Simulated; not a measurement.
# PNi2, r2SCAN: a self-consistent calculation at fixed positions

Program: an electronic-structure code (development build), plane waves with its own PAW datasets. The cell is a known structure type with other elements put in, then strained and with its atoms displaced. It was generated, and needn't be a real material.

## Input

Lengths are in Å, energies in eV and positions fractional. Keys for the starting density, mixing and convergence are left out.

```yaml
crystal:
  lattice:
    - [0.001801, 2.704653, 2.692469]
    - [2.732063, -0.014467, 2.708738]
    - [2.709803, 2.698662, 0.007793]
  atoms:
    - { symbol: P, position: [0.018146, 0.030336, 0.934171] }
    - { symbol: Ni, position: [0.279255, 0.190402, 0.27301] }
    - { symbol: Ni, position: [0.755792, 0.777888, 0.730066] }
kpoints:
  mp_grid: { grid: [6, 6, 6], shift: [0.0, 0.0, 0.0] }
magnetization:
  spin_polarized: false
scf:
  occupations: { method: fermi_dirac }
  lower_state_search: "off"
hamiltonian:
  pseudopotentials: { kind: paw }
  xc: r2scan
basis:
  ecutwfc: 500
```

## Result

- Free energy: -12450.7502 eV per cell, -4150.2501 eV per atom (its zero depends on the PAW datasets)
- Energy extrapolated to zero smearing: -12450.7134 eV per cell
- Valence electrons: 41
- k-points at the start of the run: 112
- Spin: not polarised

Electrons near each atom are the smooth valence density's integral over a sphere (radii in Å: P 1.39, Ni 1.38). The spheres may overlap, only waves up to 11 Å⁻¹ are summed, and the values aren't ionic charges.

| Atom | Electrons |
|---|---|
| P 1 | 5.15 |
| Ni 2 | 18.00 |
| Ni 3 | 17.91 |

Long-wave Fourier components of the smooth valence density, as the integral over the cell of the density times exp(-iG·r), in electrons:

| h k l | d, Å | Re | Im |
|---|---|---|---|
| 0 1 0 | 3.148 | 9.45 | 0.39 |
| 1 1 1 | 3.126 | 0.03 | 0.25 |
| 1 0 0 | 3.123 | -0.17 | 0.01 |
| 0 0 1 | 3.114 | -2.07 | 0.81 |
| 0 1 1 | 2.720 | -24.2 | -1.96 |
| 1 0 1 | 2.709 | -23.8 | 3.49 |
| 1 1 0 | 2.697 | -24.0 | -0.19 |
| 1 -1 0 | 1.927 | 18.9 | -3.96 |
| 1 2 1 | 1.923 | 19.3 | 1.50 |
| 0 1 -1 | 1.914 | 18.6 | 1.92 |
| 1 1 2 | 1.912 | 20.3 | -0.53 |
| 2 1 1 | 1.908 | 20.1 | -2.62 |
| 1 0 -1 | 1.907 | 20.1 | -2.08 |
| 0 2 1 | 1.646 | -7.07 | -1.31 |

This state isn't known to be the ground state. Spin polarisation was switched off, and a magnetic state may lie much lower.
